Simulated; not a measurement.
# SiC, r2SCAN: a self-consistent calculation at fixed positions

Program: an electronic-structure code (development build), plane waves with its own PAW datasets. The system is an isolated atom, molecule or cluster in a periodic box.

## Input

Lengths are in Å, energies in eV and positions fractional. Keys for the starting density, mixing and convergence are left out.

```yaml
crystal:
  lattice:
    - [9.974513, 0.0, 0.0]
    - [0.0, 9.974513, 0.0]
    - [0.0, 0.0, 9.974513]
  atoms:
    - { symbol: Si, position: [0.5, 0.5, 0.423240414], spin: 0.5 }
    - { symbol: C, position: [0.5, 0.5, 0.576759586], spin: 0.5 }
kpoints:
  mp_grid: { grid: [1, 1, 1], shift: [0.0, 0.0, 0.0] }
magnetization:
  spin_polarized: true
scf:
  occupations: { method: fermi_dirac }
hamiltonian:
  pseudopotentials: { kind: paw }
  xc: r2scan
basis:
  ecutwfc: 500
total_charge: 1
```

## Result

- Free energy: -874.9511 eV per cell, -437.4756 eV per atom (its zero depends on the PAW datasets)
- Energy extrapolated to zero smearing: -874.9509 eV per cell
- Valence electrons: 7
- k-points at the start of the run: 1
- Spin: collinear
- Total spin moment of the cell: about 3.0 μB

Electrons near each atom are the smooth valence density's integral over a sphere (radii in Å: Si 1.40, C 1.06). The spheres may overlap, only waves up to 11 Å⁻¹ are summed, and the values aren't ionic charges. The spin moments are the program's own, from other spheres that don't overlap.

| Atom | Electrons | Spin moment, μB |
|---|---|---|
| Si 1 | 3.53 | 0.08 |
| C 2 | 3.49 | 0.99 |

Long-wave Fourier components of the smooth valence density, as its integral over the cell times exp(-iG·r), in electrons:

| h k l | d, Å | Re | Im |
|---|---|---|---|
| 0 0 1 | 9.975 | -5.72 | 0.30 |
| 0 1 0 | 9.975 | -6.52 | 0.00 |
| 1 0 0 | 9.975 | -6.52 | 0.00 |
| 0 1 1 | 7.053 | 5.34 | -0.34 |
| 0 1 -1 | 7.053 | 5.34 | 0.34 |
| 1 0 1 | 7.053 | 5.34 | -0.34 |
| 1 0 -1 | 7.053 | 5.34 | 0.34 |
| 1 1 0 | 7.053 | 6.09 | 0.00 |
| 1 -1 0 | 7.053 | 6.09 | 0.00 |
| 1 1 1 | 5.759 | -4.99 | 0.37 |
| 1 1 -1 | 5.759 | -4.99 | -0.37 |
| 1 -1 1 | 5.759 | -4.99 | 0.37 |
| 1 -1 -1 | 5.759 | -4.99 | -0.37 |
| 0 0 2 | 4.987 | 2.94 | -0.85 |

This state isn't known to be the ground state.
